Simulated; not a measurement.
# AgCuLi2, r2SCAN0: a self-consistent calculation at fixed positions

Program: an electronic-structure code (development build), plane waves with its own PAW datasets. The cell is a known structure type with other elements put in, then strained and with its atoms displaced. It was generated, and needn't be a real material.

## Input

Lengths are in Å, energies in eV and positions fractional. Keys for the starting density, mixing and convergence are left out.

```yaml
crystal:
  lattice:
    - [0.012363, 3.091488, 3.135789]
    - [3.100194, 0.018709, 3.129443]
    - [3.073328, 3.058276, 0.045576]
  atoms:
    - { symbol: Ag, position: [0.7598, 0.762218, 0.725061] }
    - { symbol: Cu, position: [0.009604, 0.988595, 0.998688] }
    - { symbol: Li, position: [0.513386, 0.497373, 0.491752] }
    - { symbol: Li, position: [0.251789, 0.2402, 0.255087] }
kpoints:
  mp_grid: { grid: [3, 3, 3], shift: [0, 0, 0] }
magnetization:
  spin_polarized: false
scf:
  occupations: { method: gaussian, width: 0.0108 }
hamiltonian:
  pseudopotentials: { kind: paw }
  xc: r2scan0
basis:
  ecutwfc: 500
```

## Result

The hybrid ran on the mesh above. Its free energy and density were then corrected to a 5×5×5 mesh, by adding the change that an r2SCAN run showed between the two meshes.

- Free energy: -14642.7894 eV per cell, -3660.6974 eV per atom (its zero depends on the PAW datasets)
- Valence electrons: 44
- k-points at the start of the run: 14
- Spin: not polarised

Electrons near each atom are the smooth valence density's integral over a sphere (radii in Å: Ag 1.40, Cu 1.40, Li 1.40). The spheres may overlap, only waves up to 11 Å⁻¹ are summed, and the values aren't ionic charges.

| Atom | Electrons |
|---|---|
| Ag 1 | 18.15 |
| Cu 2 | 18.48 |
| Li 3 | 2.81 |
| Li 4 | 2.72 |

Long-wave Fourier components of the smooth valence density, as its integral over the cell times exp(-iG·r), in electrons:

| h k l | d, Å | Re | Im |
|---|---|---|---|
| 1 1 1 | 3.591 | 13.9 | -11.8 |
| 1 0 0 | 3.573 | 14.5 | 11.3 |
| 0 1 0 | 3.563 | 14.8 | 13.2 |
| 0 0 1 | 3.522 | 11.3 | 11.9 |
| 1 1 0 | 3.109 | 2.02 | 1.74 |
| 0 1 1 | 3.080 | 1.92 | 0.23 |
| 1 0 1 | 3.065 | 1.98 | -1.95 |
| 1 2 1 | 2.202 | 24.7 | 0.70 |
| 2 1 1 | 2.201 | 24.8 | -1.05 |
| 1 -1 0 | 2.178 | 24.5 | -1.73 |
| 1 0 -1 | 2.175 | 24.3 | -3.03 |
| 1 1 2 | 2.167 | 24.4 | 1.99 |
| 0 1 -1 | 2.165 | 24.2 | -1.28 |
| 2 2 1 | 1.885 | 10.5 | 6.63 |

This state isn't known to be the ground state.
